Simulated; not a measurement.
# PdHgCl6Rb2, PBEsol: a self-consistent calculation at fixed positions

Program: an electronic-structure code (development build), plane waves with its own PAW datasets. The cell is disordered. It was generated, and needn't be a real material.

## Input

Lengths are in Å, energies in eV and positions fractional. Keys for the starting density, mixing and convergence are left out.

```yaml
crystal:
  lattice:
    - [7.073009, -1.152821, -0.544609]
    - [-0.460237, 7.309552, 0.002394]
    - [0.82986, 0.084245, 5.749783]
  atoms:
    - { symbol: Pd, position: [0.096479, 0.617553, 0.442458] }
    - { symbol: Hg, position: [0.200451, 0.238886, 0.418528] }
    - { symbol: Cl, position: [0.728444, 0.658626, 0.331645] }
    - { symbol: Cl, position: [0.484376, 0.036732, 0.363417] }
    - { symbol: Rb, position: [0.579624, 0.374639, 0.888082] }
    - { symbol: Rb, position: [0.11209, 0.917795, 0.939113] }
    - { symbol: Cl, position: [0.554021, 0.817249, 0.035228] }
    - { symbol: Cl, position: [0.841224, 0.173454, 0.235887] }
    - { symbol: Cl, position: [0.753906, 0.021181, 0.645846] }
    - { symbol: Cl, position: [0.464181, 0.738897, 0.615012] }
kpoints:
  mp_grid: { grid: [3, 3, 3], shift: [0.5, 0.0, 0.0] }
magnetization:
  spin_polarized: false
scf:
  occupations: { method: cold, width: 0.0583 }
  lower_state_search: "off"
hamiltonian:
  pseudopotentials: { kind: paw }
  xc: pbesol
basis:
  ecutwfc: 420
```

## Result

- Free energy: -33374.4464 eV per cell, -3337.4446 eV per atom (its zero depends on the PAW datasets)
- Energy extrapolated to zero smearing: -33374.4459 eV per cell
- Valence electrons: 98
- k-points at the start of the run: 14
- Spin: not polarised

Electrons near each atom are the smooth valence density's integral over a sphere (radii in Å: Pd 1.40, Hg 1.40, Cl 1.28, Rb 1.40). The spheres may overlap, only waves up to 11 Å⁻¹ are summed, and the values aren't ionic charges.

| Atom | Electrons |
|---|---|
| Pd 1 | 16.87 |
| Hg 2 | 18.43 |
| Cl 3 | 6.10 |
| Cl 4 | 6.12 |
| Rb 5 | 7.44 |
| Rb 6 | 7.44 |
| Cl 7 | 6.06 |
| Cl 8 | 6.09 |
| Cl 9 | 6.10 |
| Cl 10 | 6.09 |

Long-wave Fourier components of the smooth valence density, as its integral over the cell times exp(-iG·r), in electrons:

| h k l | d, Å | Re | Im |
|---|---|---|---|
| 0 1 0 | 7.140 | 4.06 | 0.72 |
| 1 0 0 | 6.992 | 2.92 | -10.1 |
| 0 0 1 | 5.797 | -26.7 | -15.2 |
| 1 -1 0 | 5.666 | 0.27 | 6.96 |
| 1 0 1 | 4.615 | -17.9 | 8.51 |
| 0 1 1 | 4.546 | 2.27 | 5.83 |
| 1 1 0 | 4.518 | -11.2 | 2.22 |
| 0 1 -1 | 4.456 | 14.5 | 1.38 |
| 1 0 -1 | 4.324 | -6.95 | 25.8 |
| 1 -1 1 | 4.130 | 5.97 | -9.30 |
| 1 -1 -1 | 3.978 | 2.34 | -10.1 |
| 1 1 1 | 3.664 | 21.0 | 7.75 |
| 0 2 0 | 3.570 | -13.4 | -13.6 |
| 1 -2 0 | 3.512 | 2.96 | 24.8 |

This state isn't known to be the ground state.
